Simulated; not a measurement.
# K2Fe4S6, a composed functional: a self-consistent calculation at fixed positions

Program: an electronic-structure code (development build), plane waves with its own PAW datasets. The cell is a slab in vacuum. It was generated, and needn't be a real material.

## Input

Lengths are in Å, energies in eV and positions fractional. Keys for the starting density, mixing and convergence are left out.

```yaml
crystal:
  lattice:
    - [5.481907, 0.0, 0.0]
    - [0.175171, 7.117642, 0.0]
    - [0.0, 0.0, 22.18920464]
  atoms:
    - { symbol: K, position: [0.749081, 0.813673, 0.54856021] }
    - { symbol: K, position: [0.242775, 0.390257, 0.4435768] }
    - { symbol: Fe, position: [0.981118, 0.324744, 0.60771718] }
    - { symbol: Fe, position: [0.475335, 0.89108, 0.38665655] }
    - { symbol: Fe, position: [0.003835, 0.871757, 0.38494431] }
    - { symbol: Fe, position: [0.475166, 0.319614, 0.60739551] }
    - { symbol: S, position: [0.75548, 0.127156, 0.38306916] }
    - { symbol: S, position: [0.232349, 0.046717, 0.61693084] }
    - { symbol: S, position: [0.745844, 0.291762, 0.53029662] }
    - { symbol: S, position: [0.243947, 0.895969, 0.46242969] }
    - { symbol: S, position: [0.234056, 0.557548, 0.60420127] }
    - { symbol: S, position: [0.754858, 0.638092, 0.39275577] }
kpoints:
  mp_grid: { grid: [4, 3, 1], shift: [0.0, 0.5, 0.0] }
magnetization:
  spin_polarized: false
scf:
  occupations: { method: gaussian, width: 0.0802 }
  lower_state_search: "off"
hamiltonian:
  pseudopotentials: { kind: paw }
  xc: { exchange: r2scan, correlation: pbe }
efield:
  axis: 3
  dipole_correction: true
  amplitude: -0.292
basis:
  ecutwfc: 500
```

## Result

- Free energy: -26460.5392 eV per cell, -2205.0449 eV per atom (its zero depends on the PAW datasets)
- Energy extrapolated to zero smearing: -26460.5196 eV per cell
- Valence electrons: 118
- k-points at the start of the run: 7
- Spin: not polarised

Electrons near each atom are the smooth valence density's integral over a sphere (radii in Å: K 1.40, Fe 1.40, S 1.32). The spheres may overlap, only waves up to 11 Å⁻¹ are summed, and the values aren't ionic charges.

| Atom | Electrons |
|---|---|
| K 1 | 7.79 |
| K 2 | 7.79 |
| Fe 3 | 15.70 |
| Fe 4 | 15.71 |
| Fe 5 | 15.82 |
| Fe 6 | 15.66 |
| S 7 | 5.26 |
| S 8 | 5.18 |
| S 9 | 5.36 |
| S 10 | 5.45 |
| S 11 | 5.42 |
| S 12 | 5.31 |

Long-wave Fourier components of the smooth valence density, as its integral over the cell times exp(-iG·r), in electrons:

| h k l | d, Å | Re | Im |
|---|---|---|---|
| 0 0 1 | 22.189 | -95.0 | -1.67 |
| 0 0 2 | 11.095 | 38.4 | 1.54 |
| 0 0 3 | 7.396 | 23.1 | 0.76 |
| 0 1 0 | 7.118 | 9.05 | -5.75 |
| 0 1 1 | 6.777 | 21.4 | -15.8 |
| 0 1 -1 | 6.777 | -33.6 | 25.2 |
| 0 1 2 | 5.991 | -41.5 | 28.4 |
| 0 1 -2 | 5.991 | 40.3 | -32.3 |
| 0 0 4 | 5.547 | -61.0 | -3.79 |
| 1 0 0 | 5.480 | 1.89 | -2.97 |
| 1 0 1 | 5.320 | 2.81 | 2.20 |
| 1 0 -1 | 5.320 | -5.55 | 2.06 |
| 0 1 3 | 5.129 | 40.5 | -26.1 |
| 0 1 -3 | 5.129 | -27.3 | 23.3 |

This state isn't known to be the ground state.
